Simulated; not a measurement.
# Cl8CrLi6, PBE +U: a self-consistent calculation at fixed positions

Program: an electronic-structure code (development build), plane waves with its own PAW datasets. The cell is a known structure type with other elements put in, at an estimated volume. It was generated, and needn't be a real material.

## Input

Lengths are in Å, energies in eV and positions fractional. Keys for the starting density, mixing and convergence are left out.

```yaml
crystal:
  lattice:
    - [0.0, 5.137673, 5.137673]
    - [5.137673, 0.0, 5.137673]
    - [5.137673, 5.137673, 0.0]
  atoms:
    - { symbol: Cl, position: [0.25, 0.25, 0.25] }
    - { symbol: Cl, position: [0.75, 0.75, 0.75] }
    - { symbol: Cr, position: [0.0, 0.0, 0.0], spin: 3.0 }
    - { symbol: Li, position: [0.5, 0.0, 0.0] }
    - { symbol: Li, position: [0.5, 0.0, 0.5] }
    - { symbol: Li, position: [0.0, 0.5, 0.5] }
    - { symbol: Li, position: [0.0, 0.5, 0.0] }
    - { symbol: Li, position: [0.5, 0.5, 0.0] }
    - { symbol: Li, position: [0.0, 0.0, 0.5] }
    - { symbol: Cl, position: [0.755, 0.245, 0.245] }
    - { symbol: Cl, position: [0.245, 0.755, 0.245] }
    - { symbol: Cl, position: [0.245, 0.755, 0.755] }
    - { symbol: Cl, position: [0.755, 0.245, 0.755] }
    - { symbol: Cl, position: [0.245, 0.245, 0.755] }
    - { symbol: Cl, position: [0.755, 0.755, 0.245] }
kpoints:
  mp_grid: { grid: [3, 3, 3], shift: [0.0, 0.0, 0.0] }
magnetization:
  spin_polarized: true
scf:
  occupations: { method: gaussian, width: 0.0241 }
hamiltonian:
  pseudopotentials: { kind: paw }
  xc: pbe
  hubbard:
    sites: [{ species: Cr, l: d, u_eff: 4.83 }]
    projectors: all-electron-ortho-atomic
basis:
  ecutwfc: 420
```

## Result

- Free energy: -13264.9007 eV per cell, -884.3267 eV per atom (its zero depends on the PAW datasets)
- Energy extrapolated to zero smearing: -13264.9007 eV per cell
- Valence electrons: 88
- k-points at the start of the run: 14 (the crystal's symmetry wasn't imposed)
- Spin: collinear
- Total spin moment of the cell: about 4.0 μB

Electrons near each atom are the smooth valence density's integral over a sphere (radii in Å: Cl 1.28, Cr 1.40, Li 1.40). The spheres may overlap, only waves up to 11 Å⁻¹ are summed, and the values aren't ionic charges. The spin moments are the program's own, from other spheres that don't overlap.

| Atom | Electrons | Spin moment, μB |
|---|---|---|
| Cl 1 | 6.27 | 0.00 |
| Cl 2 | 6.27 | 0.00 |
| Cr 3 | 12.92 | 3.53 |
| Li 4 | 2.64 | 0.00 |
| Li 5 | 2.64 | 0.00 |
| Li 6 | 2.64 | 0.00 |
| Li 7 | 2.64 | 0.00 |
| Li 8 | 2.64 | 0.00 |
| Li 9 | 2.64 | 0.00 |
| Cl 10 | 6.28 | 0.01 |
| Cl 11 | 6.28 | 0.01 |
| Cl 12 | 6.28 | 0.01 |
| Cl 13 | 6.28 | 0.01 |
| Cl 14 | 6.26 | -0.02 |
| Cl 15 | 6.26 | -0.02 |

Eigenvalues of the Hubbard occupation matrices (spin up; spin down):

- Cr 3 3d: 0.23 0.99 0.99 0.99 1.00; 0.03 0.03 0.03 0.10 0.13

Long-wave Fourier components of the smooth valence density, as its integral over the cell times exp(-iG·r), in electrons:

| h k l | d, Å | Re | Im |
|---|---|---|---|
| 0 0 1 | 5.933 | 13.3 | 0.00 |
| 0 1 0 | 5.933 | 13.3 | 0.00 |
| 1 0 0 | 5.933 | 13.3 | 0.00 |
| 1 1 1 | 5.933 | 13.3 | 0.00 |
| 0 1 1 | 5.138 | 7.14 | 0.00 |
| 1 0 1 | 5.138 | 7.14 | 0.00 |
| 1 1 0 | 5.138 | 7.27 | 0.00 |
| 1 2 1 | 3.633 | 6.46 | 0.00 |
| 2 1 1 | 3.633 | 6.46 | 0.00 |
| 0 1 -1 | 3.633 | 6.46 | 0.00 |
| 1 0 -1 | 3.633 | 6.46 | 0.00 |
| 1 1 2 | 3.633 | 6.35 | 0.00 |
| 1 -1 0 | 3.633 | 6.35 | 0.00 |
| 0 1 2 | 3.098 | 9.22 | 0.00 |

This state isn't known to be the ground state.
